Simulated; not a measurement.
# Sb2Te3, a composed functional: a self-consistent calculation at fixed positions

Program: an electronic-structure code (development build), plane waves with its own PAW datasets. The cell matches entry 9007590 of the Crystallography Open Database, at 0.996 times its volume per atom.

## Input

Lengths are in Å, energies in eV and positions fractional. Keys for the starting density, mixing and convergence are left out.

```yaml
crystal:
  lattice:
    - [2.129311, 3.688072, 0.0]
    - [-2.129311, 3.688072, 0.0]
    - [0.0, -2.458715, 10.139864]
  atoms:
    - { symbol: Sb, position: [0.3988, 0.3988, 0.1964] }
    - { symbol: Sb, position: [0.6012, 0.6012, 0.8036] }
    - { symbol: Te, position: [0.7872, 0.7872, 0.3616] }
    - { symbol: Te, position: [0.2128, 0.2128, 0.6384] }
    - { symbol: Te, position: [0.0, 0.0, 0.0] }
kpoints:
  mp_grid: { grid: [5, 5, 2], shift: [0.0, 0.0, 0.0] }
magnetization:
  spin_polarized: false
scf:
  occupations: { method: fermi_dirac }
  lower_state_search: "off"
hamiltonian:
  pseudopotentials: { kind: paw }
  xc:
    exchange: { pbe: { weight: 1.0, kappa: 0.566, mu: 0.2323 } }
    correlation: lyp
basis:
  ecutwfc: 420
```

## Result

- Free energy: -33906.9587 eV per cell, -6781.3917 eV per atom (its zero depends on the PAW datasets)
- Energy extrapolated to zero smearing: -33906.9509 eV per cell
- Valence electrons: 78
- k-points at the start of the run: 18
- Spin: not polarised

Electrons near each atom are the smooth valence density's integral over a sphere (radii in Å: Sb 1.40, Te 1.40). The spheres may overlap, only waves up to 11 Å⁻¹ are summed, and the values aren't ionic charges.

| Atom | Electrons |
|---|---|
| Sb 1 | 12.97 |
| Sb 2 | 12.97 |
| Te 3 | 14.09 |
| Te 4 | 14.09 |
| Te 5 | 14.14 |

Long-wave Fourier components of the smooth valence density, as its integral over the cell times exp(-iG·r), in electrons:

| h k l | d, Å | Re | Im |
|---|---|---|---|
| 0 0 1 | 10.140 | 4.96 | 0.00 |
| 0 0 2 | 5.070 | -10.1 | 0.00 |
| 1 1 -1 | 3.661 | -0.40 | 0.00 |
| 0 1 0 | 3.661 | -0.40 | 0.00 |
| 1 0 0 | 3.661 | -0.40 | 0.00 |
| 1 1 0 | 3.584 | -2.55 | 0.00 |
| 0 1 -1 | 3.584 | -2.55 | 0.00 |
| 1 0 -1 | 3.584 | -2.55 | 0.00 |
| 0 0 3 | 3.380 | 11.8 | 0.00 |
| 1 1 -2 | 3.318 | 6.58 | 0.00 |
| 0 1 1 | 3.318 | 6.58 | 0.00 |
| 1 0 1 | 3.318 | 6.58 | 0.00 |
| 0 1 -2 | 3.154 | 46.2 | 0.00 |
| 1 0 -2 | 3.154 | 46.2 | 0.00 |

This state isn't known to be the ground state.
